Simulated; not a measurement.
# Fe2Er4H2, r2SCAN +U: a self-consistent calculation at fixed positions

Program: an electronic-structure code (development build), plane waves with its own PAW datasets. The cell is a known structure type with other elements put in, at an estimated volume. It was generated, and needn't be a real material.

## Input

Lengths are in Å, energies in eV and positions fractional. Keys for the starting density, mixing and convergence are left out.

```yaml
crystal:
  lattice:
    - [-4.88958935, 0.0, 0.0]
    - [0.0, 0.0, 3.86618698]
    - [0.0, 7.90294085, 1.93309349]
  atoms:
    - { symbol: Fe, position: [0.75, 0.322, 0.356] }
    - { symbol: Fe, position: [0.25, 0.678, 0.644] }
    - { symbol: Er, position: [0.75, 0.718, 0.564] }
    - { symbol: Er, position: [0.25, 0.282, 0.436] }
    - { symbol: Er, position: [0.75, 0.925, 0.15] }
    - { symbol: Er, position: [0.25, 0.075, 0.85] }
    - { symbol: H, position: [0.0, 0.0, 0.0] }
    - { symbol: H, position: [0.5, 0.0, 0.0] }
kpoints:
  mp_grid: { grid: [4, 5, 3], shift: [0.0, 0.5, 0.0] }
magnetization:
  spin_polarized: true
scf:
  occupations: { method: gaussian, width: 0.2835 }
hamiltonian:
  pseudopotentials: { kind: paw }
  xc: r2scan
  hubbard:
    projectors: all-electron-ortho-atomic
    sites:
      - { species: Er, l: f, u_eff: 5.55 }
      - { species: Fe, l: d, u_eff: 1.1 }
total_charge: 1
basis:
  ecutwfc: 500
```

## Result

- Free energy: -57406.9972 eV per cell, -7175.8746 eV per atom (its zero depends on the PAW datasets)
- Energy extrapolated to zero smearing: -57406.9243 eV per cell
- Valence electrons: 121
- k-points at the start of the run: 31 (the crystal's symmetry wasn't imposed)
- Spin: collinear
- Total spin moment of the cell: about 9.8 μB

Electrons near each atom are the smooth valence density's integral over a sphere (radii in Å: Fe 1.40, Er 1.40, H 0.66). The spheres may overlap, only waves up to 11 Å⁻¹ are summed, and the values aren't ionic charges. The spin moments are the program's own, from other spheres that don't overlap.

| Atom | Electrons | Spin moment, μB |
|---|---|---|
| Fe 1 | 16.10 | -1.81 |
| Fe 2 | 16.10 | -1.81 |
| Er 3 | 20.15 | 3.11 |
| Er 4 | 20.15 | 3.11 |
| Er 5 | 20.20 | 2.85 |
| Er 6 | 20.20 | 2.85 |
| H 7 | 0.88 | 0.01 |
| H 8 | 0.88 | 0.01 |

Long-wave Fourier components of the smooth valence density, as its integral over the cell times exp(-iG·r), in electrons:

| h k l | d, Å | Re | Im |
|---|---|---|---|
| 0 0 1 | 7.903 | -30.4 | 0.00 |
| 1 0 1 | 4.158 | 35.4 | 0.00 |
| 1 0 -1 | 4.158 | -35.4 | 0.00 |
| 0 0 2 | 3.951 | 8.55 | 0.00 |
| 0 1 0 | 3.756 | 13.2 | 0.00 |
| 0 1 1 | 3.756 | 13.2 | 0.00 |
| 0 1 2 | 3.117 | 45.9 | 0.00 |
| 0 1 -1 | 3.117 | 45.9 | 0.00 |
| 1 0 2 | 3.073 | 26.0 | 0.00 |
| 1 0 -2 | 3.073 | -26.0 | 0.00 |
| 1 1 0 | 2.978 | -20.4 | 0.01 |
| 1 1 1 | 2.978 | 20.4 | 0.01 |
| 1 -1 0 | 2.978 | 20.4 | -0.01 |
| 1 -1 -1 | 2.978 | -20.4 | -0.01 |

This state isn't known to be the ground state. An open f shell has many self-consistent states, and a run often ends in a higher one.
